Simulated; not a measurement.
# CoGa7N8, r2SCAN: a self-consistent calculation at fixed positions

Program: an electronic-structure code (development build), plane waves with its own PAW datasets. The cell is a crystal's, with a point defect. It was generated, and needn't be a real material.

## Input

Lengths are in Å, energies in eV and positions fractional. Keys for the starting density, mixing and convergence are left out.

```yaml
crystal:
  lattice:
    - [0.0, 4.49994499, 4.49994499]
    - [4.49994499, 0.0, 4.49994499]
    - [4.49994499, 4.49994499, 0.0]
  atoms:
    - { symbol: Co, position: [0.0, 0.0, 0.0], spin: 4.0 }
    - { symbol: Ga, position: [0.0, 0.0, 0.5] }
    - { symbol: Ga, position: [0.0, 0.5, 0.0] }
    - { symbol: Ga, position: [0.0, 0.5, 0.5] }
    - { symbol: Ga, position: [0.5, 0.0, 0.0] }
    - { symbol: Ga, position: [0.5, 0.0, 0.5] }
    - { symbol: Ga, position: [0.5, 0.5, 0.0] }
    - { symbol: Ga, position: [0.5, 0.5, 0.5] }
    - { symbol: "N", position: [0.125, 0.125, 0.125] }
    - { symbol: "N", position: [0.125, 0.125, 0.625] }
    - { symbol: "N", position: [0.125, 0.625, 0.125] }
    - { symbol: "N", position: [0.125, 0.625, 0.625] }
    - { symbol: "N", position: [0.625, 0.125, 0.125] }
    - { symbol: "N", position: [0.625, 0.125, 0.625] }
    - { symbol: "N", position: [0.625, 0.625, 0.125] }
    - { symbol: "N", position: [0.625, 0.625, 0.625] }
kpoints:
  mp_grid: { grid: [4, 4, 4], shift: [0.0, 0.0, 0.0] }
magnetization:
  spin_polarized: true
scf:
  occupations: { method: gaussian, width: 0.036 }
hamiltonian:
  pseudopotentials: { kind: paw }
  xc: r2scan
basis:
  ecutwfc: 500
```

## Result

- Free energy: -34749.5213 eV per cell, -2171.8451 eV per atom (its zero depends on the PAW datasets)
- Energy extrapolated to zero smearing: -34749.5213 eV per cell
- Valence electrons: 148
- k-points at the start of the run: 36 (the crystal's symmetry wasn't imposed)
- Spin: collinear
- Total spin moment of the cell: about 4.0 μB

Electrons near each atom are the smooth valence density's integral over a sphere (radii in Å: Co 1.39, Ga 1.40, N 1.02). The spheres may overlap, only waves up to 11 Å⁻¹ are summed, and the values aren't ionic charges. The spin moments are the program's own, from other spheres that don't overlap.

| Atom | Electrons | Spin moment, μB |
|---|---|---|
| Co 1 | 17.09 | 2.68 |
| Ga 2 | 12.98 | 0.01 |
| Ga 3 | 12.97 | 0.01 |
| Ga 4 | 12.98 | 0.01 |
| Ga 5 | 12.98 | 0.01 |
| Ga 6 | 12.97 | 0.01 |
| Ga 7 | 12.98 | 0.01 |
| Ga 8 | 12.98 | 0.00 |
| N 9 | 5.01 | 0.20 |
| N 10 | 5.01 | 0.20 |
| N 11 | 5.01 | 0.20 |
| N 12 | 5.03 | 0.00 |
| N 13 | 5.01 | 0.20 |
| N 14 | 5.03 | 0.00 |
| N 15 | 5.03 | 0.00 |
| N 16 | 5.03 | 0.00 |

Long-wave Fourier components of the smooth valence density, as its integral over the cell times exp(-iG·r), in electrons:

| h k l | d, Å | Re | Im |
|---|---|---|---|
| 0 0 1 | 5.196 | 3.83 | 0.01 |
| 0 1 0 | 5.196 | 3.83 | 0.01 |
| 1 0 0 | 5.196 | 3.83 | 0.01 |
| 1 1 1 | 5.196 | 3.83 | -0.01 |
| 0 1 1 | 4.500 | 3.76 | 0.00 |
| 1 0 1 | 4.500 | 3.77 | 0.00 |
| 1 1 0 | 4.500 | 3.76 | 0.00 |
| 1 2 1 | 3.182 | 3.40 | 0.00 |
| 2 1 1 | 3.182 | 3.48 | 0.00 |
| 0 1 -1 | 3.182 | 3.48 | 0.00 |
| 1 0 -1 | 3.182 | 3.40 | 0.00 |
| 1 1 2 | 3.182 | 3.48 | 0.00 |
| 1 -1 0 | 3.182 | 3.48 | 0.00 |
| 0 1 2 | 2.714 | 3.19 | 0.02 |

This state isn't known to be the ground state.
